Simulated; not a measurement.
# Mn3O8Ti2, PBE +U: a self-consistent calculation at fixed positions

Program: an electronic-structure code (development build), plane waves with its own PAW datasets. The cell is a known structure type with other elements put in, at an estimated volume. It was generated, and needn't be a real material.

## Input

Lengths are in Å, energies in eV and positions fractional. Keys for the starting density, mixing and convergence are left out.

```yaml
crystal:
  lattice:
    - [0.0, 5.60737416, 0.0]
    - [5.21636409, -2.80368708, 0.0]
    - [1.59025264, 0.0, -4.48823583]
  atoms:
    - { symbol: Mn, position: [0.261, 0.0, 0.0], spin: 4.5 }
    - { symbol: Mn, position: [0.739, 0.0, 0.0], spin: -4.5 }
    - { symbol: O, position: [0.082, 0.164, 0.101] }
    - { symbol: O, position: [0.918, 0.836, 0.899] }
    - { symbol: Mn, position: [0.0, 0.0, 0.5], spin: 4.5 }
    - { symbol: O, position: [0.324, 0.182, 0.61] }
    - { symbol: O, position: [0.142, 0.818, 0.39] }
    - { symbol: O, position: [0.676, 0.818, 0.39] }
    - { symbol: O, position: [0.858, 0.182, 0.61] }
    - { symbol: Ti, position: [0.7202, 0.4404, 0.343], spin: -1.0 }
    - { symbol: Ti, position: [0.2798, 0.5596, 0.657], spin: 1.0 }
    - { symbol: O, position: [0.601, 0.202, 0.066] }
    - { symbol: O, position: [0.399, 0.798, 0.934] }
kpoints:
  mp_grid: { grid: [4, 4, 4], shift: [0.0, 0.5, 0.0] }
magnetization:
  spin_polarized: true
scf:
  occupations: { method: fermi_dirac }
hamiltonian:
  pseudopotentials: { kind: paw }
  xc: pbe
  hubbard:
    projectors: all-electron-ortho-atomic
    sites:
      - { species: Ti, l: d, u_eff: 3.34 }
      - { species: O, l: p, u_eff: 1.85 }
total_charge: -1
basis:
  ecutwfc: 420
```

## Result

- Free energy: -21214.8894 eV per cell, -1631.9146 eV per atom (its zero depends on the PAW datasets)
- Energy extrapolated to zero smearing: -21214.8249 eV per cell
- Valence electrons: 118
- k-points at the start of the run: 32
- Spin: collinear
- Total spin moment of the cell: about 2.5 μB

Electrons near each atom are the smooth valence density's integral over a sphere (radii in Å: Mn 1.40, O 0.95, Ti 1.40). The spheres may overlap, only waves up to 11 Å⁻¹ are summed, and the values aren't ionic charges. The spin moments are the program's own, from other spheres that don't overlap.

| Atom | Electrons | Spin moment, μB |
|---|---|---|
| Mn 1 | 17.28 | 1.96 |
| Mn 2 | 17.27 | -2.03 |
| O 3 | 5.94 | 0.02 |
| O 4 | 5.94 | 0.03 |
| Mn 5 | 17.41 | 1.94 |
| O 6 | 5.92 | 0.06 |
| O 7 | 5.91 | 0.06 |
| O 8 | 5.91 | -0.01 |
| O 9 | 5.91 | 0.00 |
| Ti 10 | 10.90 | -1.26 |
| Ti 11 | 10.91 | 1.29 |
| O 12 | 5.88 | 0.01 |
| O 13 | 5.87 | -0.02 |

Long-wave Fourier components of the smooth valence density, as its integral over the cell times exp(-iG·r), in electrons:

| h k l | d, Å | Re | Im |
|---|---|---|---|
| 0 1 0 | 4.917 | 38.2 | 0.00 |
| 1 0 0 | 4.871 | 9.94 | -0.01 |
| 1 -1 0 | 4.871 | 9.88 | 0.00 |
| 0 0 1 | 4.488 | 4.00 | 0.01 |
| 0 1 1 | 4.058 | 18.7 | -0.01 |
| 1 0 1 | 3.612 | 0.88 | -0.01 |
| 1 -1 -1 | 3.612 | 0.90 | -0.01 |
| 1 0 -1 | 3.058 | -24.3 | 0.00 |
| 1 -1 1 | 3.058 | -24.2 | -0.01 |
| 0 1 -1 | 2.872 | 19.6 | 0.01 |
| 1 1 0 | 2.830 | 18.7 | 0.01 |
| 1 -2 0 | 2.830 | 18.8 | -0.01 |
| 2 -1 0 | 2.804 | 4.67 | 0.00 |
| 1 1 1 | 2.783 | -22.6 | 0.00 |

This state isn't known to be the ground state.
